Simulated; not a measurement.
# H8Li2B2, r2SCAN: a self-consistent calculation at fixed positions

Program: an electronic-structure code (development build), plane waves with its own PAW datasets. The cell is strained, with displaced atoms. It was generated, and needn't be a real material.

## Input

Lengths are in Å, energies in eV and positions fractional. Keys for the starting density, mixing and convergence are left out.

```yaml
crystal:
  lattice:
    - [-6.56254, 0.086914, 0.034139]
    - [0.021753, -2.667034, 2.66961]
    - [-0.049765, 2.610016, 2.612429]
  atoms:
    - { symbol: H, position: [0.753384, 0.197947, 0.75971] }
    - { symbol: H, position: [0.247329, 0.749425, 0.191694] }
    - { symbol: Li, position: [0.007362, 0.982964, 0.006763] }
    - { symbol: Li, position: [0.499617, 0.002691, 0.002692] }
    - { symbol: B, position: [0.751423, 0.025831, 0.486801] }
    - { symbol: B, position: [0.254086, 0.479511, 0.004815] }
    - { symbol: H, position: [0.901873, 0.821251, 0.474738] }
    - { symbol: H, position: [0.098359, 0.472659, 0.831922] }
    - { symbol: H, position: [0.596901, 0.824947, 0.491815] }
    - { symbol: H, position: [0.39463, 0.472158, 0.809299] }
    - { symbol: H, position: [0.748017, 0.250725, 0.262063] }
    - { symbol: H, position: [0.255911, 0.253007, 0.235158] }
kpoints:
  mp_grid: { grid: [3, 5, 5], shift: [0.0, 0.0, 0.5] }
magnetization:
  spin_polarized: false
scf:
  occupations: { method: fermi_dirac }
  lower_state_search: "off"
hamiltonian:
  pseudopotentials: { kind: paw }
  xc: r2scan
basis:
  ecutwfc: 500
```

## Result

- Free energy: -854.8994 eV per cell, -71.2416 eV per atom (its zero depends on the PAW datasets)
- Energy extrapolated to zero smearing: -854.8994 eV per cell
- Valence electrons: 20
- k-points at the start of the run: 38
- Spin: not polarised

Electrons near each atom are the smooth valence density's integral over a sphere (radii in Å: H 0.66, Li 1.40, B 1.15). The spheres may overlap, only waves up to 11 Å⁻¹ are summed, and the values aren't ionic charges.

| Atom | Electrons |
|---|---|
| H 1 | 0.81 |
| H 2 | 0.79 |
| Li 3 | 2.76 |
| Li 4 | 2.76 |
| B 5 | 3.62 |
| B 6 | 3.71 |
| H 7 | 0.76 |
| H 8 | 0.79 |
| H 9 | 0.76 |
| H 10 | 0.83 |
| H 11 | 0.81 |
| H 12 | 0.80 |

Long-wave Fourier components of the smooth valence density, as its integral over the cell times exp(-iG·r), in electrons:

| h k l | d, Å | Re | Im |
|---|---|---|---|
| 1 0 0 | 6.561 | -0.04 | -0.17 |
| 0 1 0 | 3.773 | 3.43 | -0.82 |
| 0 0 1 | 3.692 | 3.52 | -0.64 |
| 1 -1 0 | 3.287 | -0.61 | 4.53 |
| 2 0 0 | 3.280 | -1.58 | 0.01 |
| 1 1 0 | 3.255 | 0.62 | 5.01 |
| 1 0 1 | 3.255 | -0.45 | -5.13 |
| 1 0 -1 | 3.182 | 0.53 | -4.80 |
| 0 1 1 | 2.640 | 0.33 | -2.02 |
| 0 1 -1 | 2.637 | -0.16 | 0.29 |
| 2 -1 0 | 2.490 | 2.94 | -2.14 |
| 2 0 1 | 2.485 | 2.83 | 1.28 |
| 1 -1 1 | 2.470 | -1.27 | -0.26 |
| 2 1 0 | 2.462 | 3.12 | 1.71 |

This state isn't known to be the ground state.
